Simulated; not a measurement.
# P3Sn4, a composed functional: a self-consistent calculation at fixed positions

Program: an electronic-structure code (development build), plane waves with its own PAW datasets. The cell is a known structure type with other elements put in, at an estimated volume. It was generated, and needn't be a real material.

## Input

Lengths are in Å, energies in eV and positions fractional. Keys for the starting density, mixing and convergence are left out.

```yaml
crystal:
  lattice:
    - [0.674092, -3.981256, 0.0]
    - [0.0, 2.04769, -3.480196]
    - [12.093867, 0.0, 0.0]
  atoms:
    - { symbol: P, position: [0.0, 0.0, 0.0] }
    - { symbol: Sn, position: [0.7142, 0.8571, 0.4287] }
    - { symbol: Sn, position: [0.2858, 0.1429, 0.5713] }
    - { symbol: Sn, position: [0.4286, 0.7143, 0.8571] }
    - { symbol: Sn, position: [0.5714, 0.2857, 0.1429] }
    - { symbol: P, position: [0.1428, 0.5714, 0.2858] }
    - { symbol: P, position: [0.8572, 0.4286, 0.7142] }
kpoints:
  mp_grid: { grid: [5, 5, 2], shift: [0.0, 0.0, 0.0] }
magnetization:
  spin_polarized: false
scf:
  occupations: { method: fermi_dirac }
  lower_state_search: "off"
hamiltonian:
  pseudopotentials: { kind: paw }
  xc: { exchange: { slater: 0.41, pbe: 0.59 }, correlation: pbe }
basis:
  ecutwfc: 420
```

## Result

- Free energy: -25977.5257 eV per cell, -3711.0751 eV per atom (its zero depends on the PAW datasets)
- Energy extrapolated to zero smearing: -25977.4817 eV per cell
- Valence electrons: 71
- k-points at the start of the run: 18
- Spin: not polarised

Electrons near each atom are the smooth valence density's integral over a sphere (radii in Å: P 1.39, Sn 1.40). The spheres may overlap, only waves up to 11 Å⁻¹ are summed, and the values aren't ionic charges.

| Atom | Electrons |
|---|---|
| P 1 | 4.26 |
| Sn 2 | 12.22 |
| Sn 3 | 12.22 |
| Sn 4 | 12.07 |
| Sn 5 | 12.07 |
| P 6 | 4.25 |
| P 7 | 4.25 |

Long-wave Fourier components of the smooth valence density, as its integral over the cell times exp(-iG·r), in electrons:

| h k l | d, Å | Re | Im |
|---|---|---|---|
| 0 0 1 | 11.867 | -4.85 | 0.00 |
| 0 0 2 | 5.934 | 6.44 | 0.00 |
| 0 0 3 | 3.956 | -16.0 | 0.00 |
| 1 0 1 | 3.480 | 5.47 | 0.00 |
| 1 -1 0 | 3.480 | 5.47 | 0.00 |
| 0 1 0 | 3.480 | 5.47 | 0.00 |
| 1 -1 1 | 3.431 | -15.2 | 0.00 |
| 1 0 0 | 3.431 | -15.1 | 0.00 |
| 0 1 1 | 3.431 | -15.2 | 0.00 |
| 1 0 2 | 3.255 | -3.66 | 0.00 |
| 1 -1 -1 | 3.255 | -3.66 | 0.00 |
| 0 1 -1 | 3.255 | -3.66 | 0.00 |
| 1 0 -1 | 3.139 | -14.5 | 0.00 |
| 1 -1 2 | 3.139 | -14.5 | 0.00 |

This state isn't known to be the ground state.
